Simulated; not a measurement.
# K2ScF6Na, r2SCAN: a self-consistent calculation at fixed positions

Program: an electronic-structure code (development build), plane waves with its own PAW datasets. The cell is strained, with displaced atoms. It was generated, and needn't be a real material.

## Input

Lengths are in Å, energies in eV and positions fractional. Keys for the starting density, mixing and convergence are left out.

```yaml
crystal:
  lattice:
    - [0.002742, 4.494378, 4.507736]
    - [3.980481, 0.176371, 4.334107]
    - [4.042506, 4.382774, 0.114345]
  atoms:
    - { symbol: K, position: [0.233033, 0.250316, 0.260711] }
    - { symbol: K, position: [0.756525, 0.767823, 0.731581] }
    - { symbol: Sc, position: [0.000315, 0.987854, 0.013175] }
    - { symbol: F, position: [0.762631, 0.22801, 0.236012] }
    - { symbol: F, position: [0.235581, 0.752755, 0.237534] }
    - { symbol: F, position: [0.235334, 0.777853, 0.750437] }
    - { symbol: F, position: [0.760091, 0.239881, 0.763324] }
    - { symbol: F, position: [0.238019, 0.233454, 0.756194] }
    - { symbol: F, position: [0.771926, 0.767253, 0.22255] }
    - { symbol: Na, position: [0.499305, 0.505553, 0.493607] }
kpoints:
  mp_grid: { grid: [4, 4, 4], shift: [0.5, 0.0, 0.0] }
magnetization:
  spin_polarized: false
scf:
  occupations: { method: fermi_dirac }
  lower_state_search: "off"
hamiltonian:
  pseudopotentials: { kind: paw }
  xc: r2scan
basis:
  ecutwfc: 500
```

## Result

- Free energy: -11590.6046 eV per cell, -1159.0605 eV per atom (its zero depends on the PAW datasets)
- Energy extrapolated to zero smearing: -11590.6046 eV per cell
- Valence electrons: 80
- k-points at the start of the run: 32
- Spin: not polarised

Electrons near each atom are the smooth valence density's integral over a sphere (radii in Å: K 1.40, Sc 1.40, F 0.96, Na 1.40). The spheres may overlap, only waves up to 11 Å⁻¹ are summed, and the values aren't ionic charges.

| Atom | Electrons |
|---|---|
| K 1 | 7.80 |
| K 2 | 7.80 |
| Sc 3 | 10.52 |
| F 4 | 6.80 |
| F 5 | 6.76 |
| F 6 | 6.79 |
| F 7 | 6.73 |
| F 8 | 6.74 |
| F 9 | 6.76 |
| Na 10 | 8.54 |

Long-wave Fourier components of the smooth valence density, as its integral over the cell times exp(-iG·r), in electrons:

| h k l | d, Å | Re | Im |
|---|---|---|---|
| 1 1 1 | 4.988 | 4.58 | 0.02 |
| 1 0 0 | 4.983 | 5.18 | -0.05 |
| 0 0 1 | 4.832 | 2.31 | -0.82 |
| 0 1 0 | 4.734 | 5.19 | 0.77 |
| 1 1 0 | 4.356 | 15.5 | 1.41 |
| 1 0 1 | 4.343 | 15.3 | -0.13 |
| 0 1 1 | 4.009 | 15.3 | 1.17 |
| 2 1 1 | 3.183 | 12.9 | 0.24 |
| 0 1 -1 | 2.979 | 11.9 | -0.52 |
| 1 0 -1 | 2.972 | 12.0 | 1.99 |
| 1 1 2 | 2.970 | 12.1 | -0.03 |
| 1 2 1 | 2.928 | 12.2 | -0.14 |
| 1 -1 0 | 2.922 | 12.0 | 0.18 |
| 2 1 0 | 2.660 | -4.43 | 0.84 |

This state isn't known to be the ground state.
